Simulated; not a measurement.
# Pb3Zn, PBEsol with spin-orbit coupling: a self-consistent calculation at fixed positions

Program: an electronic-structure code (development build), plane waves with its own PAW datasets. The cell is a known structure type with other elements put in, then strained and with its atoms displaced. It was generated, and needn't be a real material.

## Input

Lengths are in Å, energies in eV and positions fractional. Keys for the starting density, mixing and convergence are left out.

```yaml
crystal:
  lattice:
    - [4.500819, -0.1183, 0.045157]
    - [-0.1183, 4.537634, 0.242676]
    - [0.045157, 0.242676, 4.752012]
  atoms:
    - { symbol: Pb, position: [0.007209, 0.515261, 0.493388] }
    - { symbol: Pb, position: [0.474022, 0.996004, 0.50412] }
    - { symbol: Pb, position: [0.501781, 0.514373, 0.007811] }
    - { symbol: Zn, position: [0.017927, 0.980637, 0.985514] }
kpoints:
  mp_grid: { grid: [4, 4, 4], shift: [0.0, 0.0, 0.5] }
magnetization:
  noncollinear: true
  spin_orbit: true
scf:
  occupations: { method: fermi_dirac }
hamiltonian:
  pseudopotentials: { kind: paw_fr }
  xc: pbesol
basis:
  ecutwfc: 420
```

## Result

- Free energy: -38658.1871 eV per cell, -9664.5468 eV per atom (its zero depends on the PAW datasets)
- Energy extrapolated to zero smearing: -38658.1543 eV per cell
- Valence electrons: 54
- k-points at the start of the run: 32
- Spin: spinor wavefunctions, with every site's spin moment under 0.01 μB

Electrons near each atom are the smooth valence density's integral over a sphere (radii in Å: Pb 1.40, Zn 1.40). The spheres may overlap, only waves up to 11 Å⁻¹ are summed, and the values aren't ionic charges.

| Atom | Electrons |
|---|---|
| Pb 1 | 12.13 |
| Pb 2 | 12.13 |
| Pb 3 | 12.11 |
| Zn 4 | 11.05 |

Long-wave Fourier components of the smooth valence density, as its integral over the cell times exp(-iG·r), in electrons:

| h k l | d, Å | Re | Im |
|---|---|---|---|
| 0 0 1 | 4.731 | -0.44 | 0.24 |
| 0 1 0 | 4.514 | -0.26 | 3.38 |
| 1 0 0 | 4.495 | -0.20 | -3.14 |
| 0 1 1 | 3.452 | 0.38 | 2.64 |
| 1 0 1 | 3.298 | 0.58 | 1.45 |
| 1 -1 0 | 3.275 | 0.48 | -2.94 |
| 1 0 -1 | 3.221 | 0.42 | 0.13 |
| 0 1 -1 | 3.107 | 0.76 | -0.87 |
| 1 1 0 | 3.103 | 0.98 | -1.06 |
| 1 -1 -1 | 2.770 | 28.0 | -0.53 |
| 1 1 1 | 2.707 | 27.7 | 0.21 |
| 1 -1 1 | 2.621 | 26.8 | 0.38 |
| 1 1 -1 | 2.495 | 25.2 | -0.74 |
| 0 0 2 | 2.366 | 23.8 | 0.94 |

This state isn't known to be the ground state.
